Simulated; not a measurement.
# B2Os3Lu, PBE: a self-consistent calculation at fixed positions

Program: an electronic-structure code (development build), plane waves with its own PAW datasets. The cell is strained, with displaced atoms. It was generated, and needn't be a real material.

## Input

Lengths are in Å, energies in eV and positions fractional. Keys for the starting density, mixing and convergence are left out.

```yaml
crystal:
  lattice:
    - [5.445808, 0.102413, 0.010175]
    - [-2.634212, 4.787995, -0.032691]
    - [0.005715, -0.017903, 3.116696]
  atoms:
    - { symbol: B, position: [0.319345, 0.673598, 0.016125] }
    - { symbol: B, position: [0.671145, 0.331915, 0.010587] }
    - { symbol: Os, position: [0.485581, 0.988401, 0.5101] }
    - { symbol: Os, position: [0.509882, 0.498709, 0.48239] }
    - { symbol: Os, position: [0.000688, 0.497893, 0.520683] }
    - { symbol: Lu, position: [0.00129, 0.006272, 0.001977] }
kpoints:
  mp_grid: { grid: [4, 4, 6], shift: [0.5, 0.0, 0.0] }
magnetization:
  spin_polarized: false
scf:
  occupations: { method: fermi_dirac, width: 0.0943 }
  lower_state_search: "off"
hamiltonian:
  pseudopotentials: { kind: paw }
  xc: pbe
basis:
  ecutwfc: 420
```

## Result

- Free energy: -49199.5879 eV per cell, -8199.9313 eV per atom (its zero depends on the PAW datasets)
- Energy extrapolated to zero smearing: -49199.5347 eV per cell
- Valence electrons: 79
- k-points at the start of the run: 48
- Spin: not polarised

Electrons near each atom are the smooth valence density's integral over a sphere (radii in Å: B 1.15, Os 1.40, Lu 1.40). The spheres may overlap, only waves up to 11 Å⁻¹ are summed, and the values aren't ionic charges.

| Atom | Electrons |
|---|---|
| B 1 | 3.24 |
| B 2 | 3.22 |
| Os 3 | 15.13 |
| Os 4 | 15.12 |
| Os 5 | 15.16 |
| Lu 6 | 22.91 |

Long-wave Fourier components of the smooth valence density, as its integral over the cell times exp(-iG·r), in electrons:

| h k l | d, Å | Re | Im |
|---|---|---|---|
| 0 1 0 | 4.836 | 6.30 | -0.14 |
| 1 0 0 | 4.821 | 6.55 | -0.65 |
| 1 -1 0 | 4.670 | 5.94 | -0.35 |
| 0 0 1 | 3.116 | -7.65 | 0.30 |
| 1 1 0 | 2.820 | 10.4 | -2.70 |
| 1 -2 0 | 2.730 | 10.1 | 2.20 |
| 2 -1 0 | 2.721 | 10.1 | 2.73 |
| 0 1 -1 | 2.634 | 22.5 | -1.27 |
| 1 0 -1 | 2.620 | 22.4 | -1.19 |
| 1 0 1 | 2.615 | 22.5 | 1.39 |
| 0 1 1 | 2.606 | 22.2 | -0.76 |
| 1 -1 1 | 2.603 | 22.1 | -1.47 |
| 1 -1 -1 | 2.582 | 22.0 | 3.38 |
| 0 2 0 | 2.418 | 34.5 | 0.23 |

This state isn't known to be the ground state.
